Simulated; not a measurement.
# Zn4BrGdBi2, PBE: a self-consistent calculation at fixed positions

Program: an electronic-structure code (development build), plane waves with its own PAW datasets. The cell is a known structure type with other elements put in, at an estimated volume. It was generated, and needn't be a real material.

## Input

Lengths are in Å, energies in eV and positions fractional. Keys for the starting density, mixing and convergence are left out.

```yaml
crystal:
  lattice:
    - [4.086843, 0.0, 0.0]
    - [0.0, 4.086843, 0.0]
    - [0.0, 0.0, 9.621779]
  atoms:
    - { symbol: Zn, position: [0.5, 0.0, 0.847] }
    - { symbol: Zn, position: [0.0, 0.5, 0.847] }
    - { symbol: Zn, position: [0.5, 0.0, 0.153] }
    - { symbol: Zn, position: [0.0, 0.5, 0.153] }
    - { symbol: Br, position: [0.0, 0.0, 0.5] }
    - { symbol: Gd, position: [0.0, 0.0, 0.0] }
    - { symbol: Bi, position: [0.5, 0.5, 0.7265] }
    - { symbol: Bi, position: [0.5, 0.5, 0.2735] }
kpoints:
  mp_grid: { grid: [5, 5, 2], shift: [0.5, 0.5, 0.5] }
magnetization:
  spin_polarized: false
scf:
  occupations: { method: fermi_dirac, width: 0.0113 }
  lower_state_search: "off"
hamiltonian:
  pseudopotentials: { kind: paw }
  xc: pbe
basis:
  ecutwfc: 420
```

## Result

- Free energy: -50168.5236 eV per cell, -6271.0655 eV per atom (its zero depends on the PAW datasets)
- Energy extrapolated to zero smearing: -50168.5196 eV per cell
- Valence electrons: 103
- k-points at the start of the run: 6
- Spin: not polarised

Electrons near each atom are the smooth valence density's integral over a sphere (radii in Å: Zn 1.40, Br 1.40, Gd 1.40, Bi 1.40). The spheres may overlap, only waves up to 11 Å⁻¹ are summed, and the values aren't ionic charges.

| Atom | Electrons |
|---|---|
| Zn 1 | 11.98 |
| Zn 2 | 11.98 |
| Zn 3 | 11.98 |
| Zn 4 | 11.98 |
| Br 5 | 6.01 |
| Gd 6 | 16.60 |
| Bi 7 | 13.23 |
| Bi 8 | 13.23 |

Long-wave Fourier components of the smooth valence density, as its integral over the cell times exp(-iG·r), in electrons:

| h k l | d, Å | Re | Im |
|---|---|---|---|
| 0 0 1 | 9.622 | 32.6 | 0.00 |
| 0 0 2 | 4.811 | -16.3 | 0.00 |
| 0 1 0 | 4.087 | -2.99 | 0.00 |
| 1 0 0 | 4.087 | -2.99 | 0.00 |
| 0 1 1 | 3.762 | 11.2 | 0.00 |
| 0 1 -1 | 3.762 | 11.2 | 0.00 |
| 1 0 1 | 3.762 | 11.2 | 0.00 |
| 1 0 -1 | 3.762 | 11.2 | 0.00 |
| 0 0 3 | 3.207 | -18.6 | 0.00 |
| 0 1 2 | 3.115 | 29.7 | 0.00 |
| 0 1 -2 | 3.115 | 29.7 | 0.00 |
| 1 0 2 | 3.115 | 29.7 | 0.00 |
| 1 0 -2 | 3.115 | 29.7 | 0.00 |
| 1 1 0 | 2.890 | -4.98 | 0.00 |

This state isn't known to be the ground state.
